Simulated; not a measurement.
# MoF6, PBE: a self-consistent calculation at fixed positions

Program: an electronic-structure code (development build), plane waves with its own PAW datasets. The system is an isolated atom, molecule or cluster in a periodic box.

## Input

Lengths are in Å, energies in eV and positions fractional. Keys for the starting density, mixing and convergence are left out.

```yaml
crystal:
  lattice:
    - [12.663868, 0.0, 0.0]
    - [0.0, 12.663868, 0.0]
    - [0.0, 0.0, 12.663868]
  atoms:
    - { symbol: Mo, position: [0.5, 0.5, 0.5] }
    - { symbol: F, position: [0.667463316, 0.5, 0.5] }
    - { symbol: F, position: [0.5, 0.667463316, 0.5] }
    - { symbol: F, position: [0.332536684, 0.5, 0.5] }
    - { symbol: F, position: [0.5, 0.332536684, 0.5] }
    - { symbol: F, position: [0.5, 0.5, 0.667463316] }
    - { symbol: F, position: [0.5, 0.5, 0.332536684] }
kpoints:
  mp_grid: { grid: [1, 1, 1], shift: [0.0, 0.0, 0.0] }
magnetization:
  spin_polarized: false
scf:
  occupations: { method: fermi_dirac }
  lower_state_search: "off"
hamiltonian:
  pseudopotentials: { kind: paw }
  xc: pbe
basis:
  ecutwfc: 420
```

## Result

- Free energy: -9802.4669 eV per cell, -1400.3524 eV per atom (its zero depends on the PAW datasets)
- Energy extrapolated to zero smearing: -9802.4668 eV per cell
- Valence electrons: 56
- k-points at the start of the run: 1
- Spin: not polarised

Electrons near each atom are the smooth valence density's integral over a sphere (radii in Å: Mo 1.40, F 0.96). The spheres may overlap, only waves up to 11 Å⁻¹ are summed, and the values aren't ionic charges.

| Atom | Electrons |
|---|---|
| Mo 1 | 11.95 |
| F 2 | 6.52 |
| F 3 | 6.52 |
| F 4 | 6.52 |
| F 5 | 6.52 |
| F 6 | 6.52 |
| F 7 | 6.52 |

Long-wave Fourier components of the smooth valence density, as its integral over the cell times exp(-iG·r), in electrons:

| h k l | d, Å | Re | Im |
|---|---|---|---|
| 0 0 1 | 12.664 | -47.7 | 0.00 |
| 0 1 0 | 12.664 | -47.7 | 0.00 |
| 1 0 0 | 12.664 | -47.7 | 0.00 |
| 0 1 1 | 8.955 | 39.6 | 0.00 |
| 0 1 -1 | 8.955 | 39.6 | 0.00 |
| 1 0 1 | 8.955 | 39.6 | 0.00 |
| 1 0 -1 | 8.955 | 39.6 | 0.00 |
| 1 1 0 | 8.955 | 39.6 | 0.00 |
| 1 -1 0 | 8.955 | 39.6 | 0.00 |
| 1 1 1 | 7.311 | -31.9 | 0.00 |
| 1 1 -1 | 7.311 | -31.9 | 0.00 |
| 1 -1 1 | 7.311 | -31.9 | 0.00 |
| 1 -1 -1 | 7.311 | -31.9 | 0.00 |
| 0 0 2 | 6.332 | 31.2 | 0.00 |

This state isn't known to be the ground state.
